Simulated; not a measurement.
# Se4Ru2Ni, PBE with spin-orbit coupling: a self-consistent calculation at fixed positions

Program: an electronic-structure code (development build), plane waves with its own PAW datasets. The cell is a known structure type with other elements put in, then strained and with its atoms displaced. It was generated, and needn't be a real material.

## Input

Lengths are in Å, energies in eV and positions fractional. Keys for the starting density, mixing and convergence are left out.

```yaml
crystal:
  lattice:
    - [-0.03204, 3.567653, -0.065976]
    - [6.110514, -1.837905, 0.048239]
    - [2.939117, 0.073747, -5.482761]
  atoms:
    - { symbol: Se, position: [0.085591, 0.210867, 0.549373] }
    - { symbol: Se, position: [0.940096, 0.780115, 0.450542] }
    - { symbol: Se, position: [0.669743, 0.265218, 0.012521] }
    - { symbol: Se, position: [0.34219, 0.75458, 0.958979] }
    - { symbol: Ru, position: [0.740654, 0.476498, 0.264197], spin: 2, spin_axis: [0.47243, 0.01185, -0.88129] }
    - { symbol: Ru, position: [0.288841, 0.510761, 0.723171], spin: 2, spin_axis: [0.47243, 0.01185, -0.88129] }
    - { symbol: Ni, position: [0.994418, 0.004814, 0.025775], spin: 2, spin_axis: [0.47243, 0.01185, -0.88129] }
kpoints:
  mp_grid: { grid: [5, 4, 4], shift: [0.5, 0.5, 0.5] }
magnetization:
  noncollinear: true
  spin_orbit: true
scf:
  occupations: { method: fermi_dirac, width: 0.011 }
hamiltonian:
  pseudopotentials: { kind: paw_fr }
  xc: pbe
basis:
  ecutwfc: 420
```

## Result

- Free energy: -39478.2524 eV per cell, -5639.7503 eV per atom (its zero depends on the PAW datasets)
- Energy extrapolated to zero smearing: -39478.2507 eV per cell
- Valence electrons: 114
- k-points at the start of the run: 80
- Spin: spinor wavefunctions
- Total spin moment of the cell: about (0.1, 0.0, -0.1) μB

Electrons near each atom are the smooth valence density's integral over a sphere (radii in Å: Se 1.40, Ru 1.40, Ni 1.38). The spheres may overlap, only waves up to 11 Å⁻¹ are summed, and the values aren't ionic charges. The spin moments are the program's own, under a smooth weight round each atom that overlaps its neighbours', so an atom can show some of a neighbour's spin and they needn't add up to the total.

| Atom | Electrons | Spin moment (x, y, z), μB |
|---|---|---|
| Se 1 | 15.12 | 0.00, 0.00, 0.00 |
| Se 2 | 15.18 | 0.00, 0.00, 0.00 |
| Se 3 | 15.38 | 0.00, 0.00, 0.00 |
| Se 4 | 15.20 | 0.00, 0.00, 0.00 |
| Ru 5 | 15.26 | 0.01, 0.00, -0.02 |
| Ru 6 | 15.36 | 0.01, 0.00, -0.02 |
| Ni 7 | 17.95 | 0.01, -0.01, -0.02 |

Long-wave Fourier components of the smooth valence density, as its integral over the cell times exp(-iG·r), in electrons:

| h k l | d, Å | Re | Im |
|---|---|---|---|
| 0 0 1 | 5.487 | 13.5 | -0.33 |
| 0 1 0 | 5.376 | -5.43 | -1.34 |
| 0 1 1 | 5.278 | 13.5 | -3.13 |
| 1 -1 0 | 3.418 | 10.1 | -1.23 |
| 1 0 0 | 3.351 | 19.9 | -0.44 |
| 0 1 -1 | 3.167 | 10.3 | 1.06 |
| 1 0 1 | 3.123 | 9.68 | -1.97 |
| 0 1 2 | 3.107 | 15.9 | -3.63 |
| 1 -1 -1 | 3.063 | 8.57 | 1.68 |
| 0 2 1 | 3.046 | 15.5 | -0.83 |
| 1 -1 1 | 2.763 | -40.3 | 0.11 |
| 0 0 2 | 2.744 | 30.8 | -2.08 |
| 0 2 0 | 2.688 | -8.30 | 2.07 |
| 1 -2 -1 | 2.669 | 26.2 | 4.62 |

This state isn't known to be the ground state.
